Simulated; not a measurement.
# Zn8Rb4, PBE: a self-consistent calculation at fixed positions

Program: an electronic-structure code (development build), plane waves with its own PAW datasets. The cell is a known structure type with other elements put in, at an estimated volume. It was generated, and needn't be a real material.

## Input

Lengths are in Å, energies in eV and positions fractional. Keys for the starting density, mixing and convergence are left out.

```yaml
crystal:
  lattice:
    - [7.675198, 0.0, 0.0]
    - [0.0, 4.709986, 0.0]
    - [0.0, 0.0, 8.879815]
  atoms:
    - { symbol: Zn, position: [0.043, 0.25, 0.174] }
    - { symbol: Zn, position: [0.457, 0.75, 0.674] }
    - { symbol: Zn, position: [0.543, 0.25, 0.326] }
    - { symbol: Zn, position: [0.957, 0.75, 0.826] }
    - { symbol: Rb, position: [0.26029, 0.25, 0.88863] }
    - { symbol: Rb, position: [0.23971, 0.75, 0.38863] }
    - { symbol: Rb, position: [0.76029, 0.25, 0.61137] }
    - { symbol: Rb, position: [0.73971, 0.75, 0.11137] }
    - { symbol: Zn, position: [0.646, 0.25, 0.9135] }
    - { symbol: Zn, position: [0.854, 0.75, 0.4135] }
    - { symbol: Zn, position: [0.146, 0.25, 0.5865] }
    - { symbol: Zn, position: [0.354, 0.75, 0.0865] }
kpoints:
  mp_grid: { grid: [3, 4, 2], shift: [0.0, 0.5, 0.5] }
magnetization:
  spin_polarized: false
scf:
  occupations: { method: cold, width: 0.011 }
  lower_state_search: "off"
hamiltonian:
  pseudopotentials: { kind: paw }
  xc: pbe
basis:
  ecutwfc: 420
```

## Result

- Free energy: -39613.5360 eV per cell, -3301.1280 eV per atom (its zero depends on the PAW datasets)
- Energy extrapolated to zero smearing: -39613.5360 eV per cell
- Valence electrons: 132
- k-points at the start of the run: 4
- Spin: not polarised

Electrons near each atom are the smooth valence density's integral over a sphere (radii in Å: Zn 1.40, Rb 1.40). The spheres may overlap, only waves up to 11 Å⁻¹ are summed, and the values aren't ionic charges.

| Atom | Electrons |
|---|---|
| Zn 1 | 10.91 |
| Zn 2 | 10.91 |
| Zn 3 | 10.91 |
| Zn 4 | 10.91 |
| Rb 5 | 7.55 |
| Rb 6 | 7.55 |
| Rb 7 | 7.55 |
| Rb 8 | 7.55 |
| Zn 9 | 11.01 |
| Zn 10 | 11.01 |
| Zn 11 | 11.01 |
| Zn 12 | 11.01 |

Long-wave Fourier components of the smooth valence density, as its integral over the cell times exp(-iG·r), in electrons:

| h k l | d, Å | Re | Im |
|---|---|---|---|
| 1 0 1 | 5.807 | -4.71 | 0.00 |
| 1 0 -1 | 5.807 | -4.71 | 0.00 |
| 0 0 2 | 4.440 | -0.27 | 0.00 |
| 0 1 1 | 4.161 | 0.27 | 0.00 |
| 0 1 -1 | 4.161 | -0.27 | 0.00 |
| 1 0 2 | 3.843 | -13.9 | 0.00 |
| 1 0 -2 | 3.843 | 13.9 | 0.00 |
| 2 0 0 | 3.838 | 1.37 | 0.00 |
| 1 1 1 | 3.658 | 4.97 | 0.00 |
| 1 1 -1 | 3.658 | 4.97 | 0.00 |
| 1 -1 1 | 3.658 | -4.97 | 0.00 |
| 1 -1 -1 | 3.658 | -4.97 | 0.00 |
| 2 0 1 | 3.523 | -0.12 | 0.00 |
| 2 0 -1 | 3.523 | 0.12 | 0.00 |

This state isn't known to be the ground state.
